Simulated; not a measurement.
# P2Au3K3Pd4Mg2Si2, PBE +U: a self-consistent calculation at fixed positions

Program: an electronic-structure code (development build), plane waves with its own PAW datasets. The cell is a stack of two films. It was generated, and needn't be a real material.

## Input

Lengths are in Å, energies in eV and positions fractional. Keys for the starting density, mixing and convergence are left out.

```yaml
crystal:
  lattice:
    - [6.119916, -0.11773, -0.002829]
    - [2.61906, 5.050446, 0.018275]
    - [-0.005755, 0.047954, 12.97892]
  atoms:
    - { symbol: P, position: [0.176998, 0.47798, 0.062548] }
    - { symbol: P, position: [0.511993, 0.804651, 0.356275] }
    - { symbol: Au, position: [0.681228, 0.927598, 0.489799] }
    - { symbol: Au, position: [0.174599, 0.963016, 0.486215] }
    - { symbol: Au, position: [0.673141, 0.461073, 0.478356] }
    - { symbol: K, position: [0.845648, 0.139764, 0.209827] }
    - { symbol: K, position: [0.49485, 0.804587, 0.076058] }
    - { symbol: K, position: [0.187419, 0.445921, 0.324489] }
    - { symbol: Pd, position: [0.917801, 0.605627, 0.870851], spin: 1.0 }
    - { symbol: Pd, position: [0.279223, 0.878164, 0.754814], spin: 1.0 }
    - { symbol: Pd, position: [0.656364, 0.217976, 0.653338], spin: 1.0 }
    - { symbol: Pd, position: [0.541646, 0.297733, 0.945439], spin: 1.0 }
    - { symbol: Mg, position: [0.232134, 0.700686, 0.9007] }
    - { symbol: Mg, position: [0.372271, 0.620099, 0.608229] }
    - { symbol: Si, position: [0.011947, 0.313273, 0.702075] }
    - { symbol: Si, position: [0.637631, 0.993083, 0.809323] }
kpoints:
  mp_grid: { grid: [4, 4, 2], shift: [0.5, 0.5, 0.5] }
magnetization:
  spin_polarized: true
scf:
  occupations: { method: fermi_dirac }
  lower_state_search: "off"
hamiltonian:
  pseudopotentials: { kind: paw }
  xc: pbe
  hubbard:
    projectors: atomic
    sites: [{ species: Pd, l: d, u: 2.07, j: 0.63 }]
basis:
  ecutwfc: 420
```

## Result

- Free energy: -78581.0235 eV per cell, -4911.3140 eV per atom (its zero depends on the PAW datasets)
- Energy extrapolated to zero smearing: -78580.9038 eV per cell
- Valence electrons: 194
- k-points at the start of the run: 16
- Spin: collinear, with every site's spin moment under 0.01 μB

Electrons near each atom are the smooth valence density's integral over a sphere (radii in Å: P 1.39, Au 1.40, K 1.40, Pd 1.40, Mg 1.40, Si 1.40). The spheres may overlap, only waves up to 11 Å⁻¹ are summed, and the values aren't ionic charges.

| Atom | Electrons |
|---|---|
| P 1 | 4.28 |
| P 2 | 4.73 |
| Au 3 | 17.92 |
| Au 4 | 17.81 |
| Au 5 | 18.00 |
| K 6 | 7.80 |
| K 7 | 7.86 |
| K 8 | 7.83 |
| Pd 9 | 17.36 |
| Pd 10 | 17.45 |
| Pd 11 | 17.45 |
| Pd 12 | 17.34 |
| Mg 13 | 9.74 |
| Mg 14 | 9.73 |
| Si 15 | 2.96 |
| Si 16 | 3.40 |

Long-wave Fourier components of the smooth valence density, as its integral over the cell times exp(-iG·r), in electrons:

| h k l | d, Å | Re | Im |
|---|---|---|---|
| 0 0 1 | 12.979 | -28.0 | 38.7 |
| 0 0 2 | 6.489 | 35.1 | 19.4 |
| 1 0 0 | 5.487 | -26.7 | 6.91 |
| 0 1 0 | 5.100 | 2.27 | 10.8 |
| 1 0 -1 | 5.061 | 2.83 | -6.02 |
| 1 0 1 | 5.046 | 13.2 | -20.8 |
| 1 1 0 | 5.001 | 30.8 | 1.99 |
| 0 1 1 | 4.759 | -29.9 | 0.56 |
| 0 1 -1 | 4.734 | -13.7 | 0.69 |
| 1 1 1 | 4.672 | -21.4 | 35.6 |
| 1 1 -1 | 4.661 | -11.2 | 5.90 |
| 0 0 3 | 4.326 | -25.5 | 6.17 |
| 1 0 -2 | 4.199 | -25.4 | 1.99 |
| 1 0 2 | 4.181 | -14.8 | 32.6 |

This state isn't known to be the ground state.
